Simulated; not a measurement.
# F6K2Ir, HSE06: a self-consistent calculation at fixed positions

Program: an electronic-structure code (development build), plane waves with its own PAW datasets. The cell matches entry 1531415 of the Crystallography Open Database, at 1.006 times its volume per atom.

## Input

Lengths are in Å, energies in eV and positions fractional. Keys for the starting density, mixing and convergence are left out.

```yaml
crystal:
  lattice:
    - [5.800329, 0.0, 0.0]
    - [-2.900164, 5.023234, 0.0]
    - [0.0, 0.0, 4.659862]
  atoms:
    - { symbol: F, position: [0.1626, 0.8374, 0.226] }
    - { symbol: F, position: [0.1626, 0.3252, 0.226] }
    - { symbol: F, position: [0.6748, 0.8374, 0.226] }
    - { symbol: F, position: [0.8374, 0.1626, 0.774] }
    - { symbol: F, position: [0.3252, 0.1626, 0.774] }
    - { symbol: F, position: [0.8374, 0.6748, 0.774] }
    - { symbol: K, position: [0.3333, 0.6667, 0.7088] }
    - { symbol: K, position: [0.6667, 0.3333, 0.2912] }
    - { symbol: Ir, position: [0.0, 0.0, 0.0] }
kpoints:
  mp_grid: { grid: [2, 2, 3], shift: [0, 0, 0] }
magnetization:
  spin_polarized: false
scf:
  occupations: { method: fermi_dirac, width: 0.0608 }
hamiltonian:
  pseudopotentials: { kind: paw }
  xc: hse06
basis:
  ecutwfc: 420
```

## Result

The hybrid ran on the mesh above. Its free energy and density were then corrected to a 4×4×4 mesh, by adding the change that a PBE run showed between the two meshes.

- Free energy: -19865.8559 eV per cell, -2207.3173 eV per atom (its zero depends on the PAW datasets)
- Valence electrons: 77
- k-points at the start of the run: 6
- Spin: not polarised

Electrons near each atom are the smooth valence density's integral over a sphere (radii in Å: F 0.96, K 1.40, Ir 1.40). The spheres may overlap, only waves up to 11 Å⁻¹ are summed, and the values aren't ionic charges.

| Atom | Electrons |
|---|---|
| F 1 | 6.75 |
| F 2 | 6.75 |
| F 3 | 6.75 |
| F 4 | 6.75 |
| F 5 | 6.75 |
| F 6 | 6.75 |
| K 7 | 7.81 |
| K 8 | 7.81 |
| Ir 9 | 16.50 |

Long-wave Fourier components of the smooth valence density, as its integral over the cell times exp(-iG·r), in electrons:

| h k l | d, Å | Re | Im |
|---|---|---|---|
| 1 0 0 | 5.023 | 14.1 | 0.00 |
| 0 1 0 | 5.023 | 14.1 | 0.00 |
| 1 -1 0 | 5.023 | 14.1 | 0.00 |
| 0 0 1 | 4.660 | 15.3 | 0.00 |
| 1 0 1 | 3.416 | 13.2 | 0.00 |
| 1 0 -1 | 3.416 | 13.2 | 0.00 |
| 0 1 1 | 3.416 | 13.2 | 0.00 |
| 0 1 -1 | 3.416 | 13.2 | 0.00 |
| 1 -1 1 | 3.416 | 13.2 | 0.00 |
| 1 -1 -1 | 3.416 | 13.2 | 0.00 |
| 1 1 0 | 2.900 | 8.36 | 0.00 |
| 2 -1 0 | 2.900 | 8.36 | 0.00 |
| 1 -2 0 | 2.900 | 8.36 | 0.00 |
| 2 0 0 | 2.512 | -10.9 | 0.00 |

This state isn't known to be the ground state.
